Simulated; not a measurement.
# Nb6H6N2, PBE: a self-consistent calculation at fixed positions

Program: an electronic-structure code (development build), plane waves with its own PAW datasets. The cell is a known structure type with other elements put in, then strained and with its atoms displaced. It was generated, and needn't be a real material.

## Input

Lengths are in Å, energies in eV and positions fractional. Keys for the starting density, mixing and convergence are left out.

```yaml
crystal:
  lattice:
    - [3.269528, 0.054112, 0.040996]
    - [1.39683, -14.040081, 0.034824]
    - [-0.039286, 0.003122, -3.098777]
  atoms:
    - { symbol: Nb, position: [0.187726, 0.570643, 0.727391] }
    - { symbol: Nb, position: [0.815392, 0.444228, 0.247535] }
    - { symbol: H, position: [0.995666, 0.023671, 0.739732] }
    - { symbol: H, position: [0.988875, 0.980814, 0.266562] }
    - { symbol: Nb, position: [0.613482, 0.722539, 0.314711] }
    - { symbol: Nb, position: [0.415575, 0.274959, 0.731268] }
    - { symbol: Nb, position: [0.584534, 0.897816, 0.770796] }
    - { symbol: Nb, position: [0.417881, 0.104156, 0.214153] }
    - { symbol: H, position: [0.833565, 0.149842, 0.835739] }
    - { symbol: H, position: [0.066466, 0.847824, 0.271769] }
    - { symbol: H, position: [0.143132, 0.776424, 0.763575] }
    - { symbol: H, position: [0.835959, 0.231618, 0.233282] }
    - { symbol: "N", position: [0.710158, 0.589068, 0.248955] }
    - { symbol: "N", position: [0.311155, 0.42467, 0.745943] }
kpoints:
  mp_grid: { grid: [6, 2, 6], shift: [0.0, 0.0, 0.5] }
magnetization:
  spin_polarized: false
scf:
  occupations: { method: fermi_dirac }
  lower_state_search: "off"
hamiltonian:
  pseudopotentials: { kind: paw }
  xc: pbe
basis:
  ecutwfc: 420
```

## Result

- Free energy: -28176.1502 eV per cell, -2012.5822 eV per atom (its zero depends on the PAW datasets)
- Energy extrapolated to zero smearing: -28176.0234 eV per cell
- Valence electrons: 94
- k-points at the start of the run: 36
- Spin: not polarised

Electrons near each atom are the smooth valence density's integral over a sphere (radii in Å: Nb 1.40, H 0.66, N 1.02). The spheres may overlap, only waves up to 11 Å⁻¹ are summed, and the values aren't ionic charges.

| Atom | Electrons |
|---|---|
| Nb 1 | 11.85 |
| Nb 2 | 11.77 |
| H 3 | 0.56 |
| H 4 | 0.56 |
| Nb 5 | 11.69 |
| Nb 6 | 11.42 |
| Nb 7 | 11.23 |
| Nb 8 | 11.29 |
| H 9 | 0.64 |
| H 10 | 0.59 |
| H 11 | 0.59 |
| H 12 | 0.60 |
| N 13 | 5.21 |
| N 14 | 5.05 |

Long-wave Fourier components of the smooth valence density, as its integral over the cell times exp(-iG·r), in electrons:

| h k l | d, Å | Re | Im |
|---|---|---|---|
| 0 1 0 | 14.061 | -12.4 | 1.27 |
| 0 2 0 | 7.031 | 4.58 | -2.30 |
| 0 3 0 | 4.687 | -5.94 | 1.33 |
| 0 4 0 | 3.515 | -3.39 | 1.22 |
| 1 0 0 | 3.258 | -18.2 | 1.75 |
| 1 1 0 | 3.233 | -18.8 | 1.47 |
| 1 -1 0 | 3.118 | -0.42 | -1.54 |
| 0 0 1 | 3.098 | -1.81 | 0.54 |
| 1 2 0 | 3.054 | 3.90 | -0.78 |
| 0 1 -1 | 3.027 | 0.78 | -3.39 |
| 0 1 1 | 3.024 | 6.19 | -2.76 |
| 1 -2 0 | 2.867 | 15.6 | -0.29 |
| 0 2 -1 | 2.838 | 14.2 | 1.04 |
| 0 2 1 | 2.832 | -8.43 | -0.36 |

This state isn't known to be the ground state.
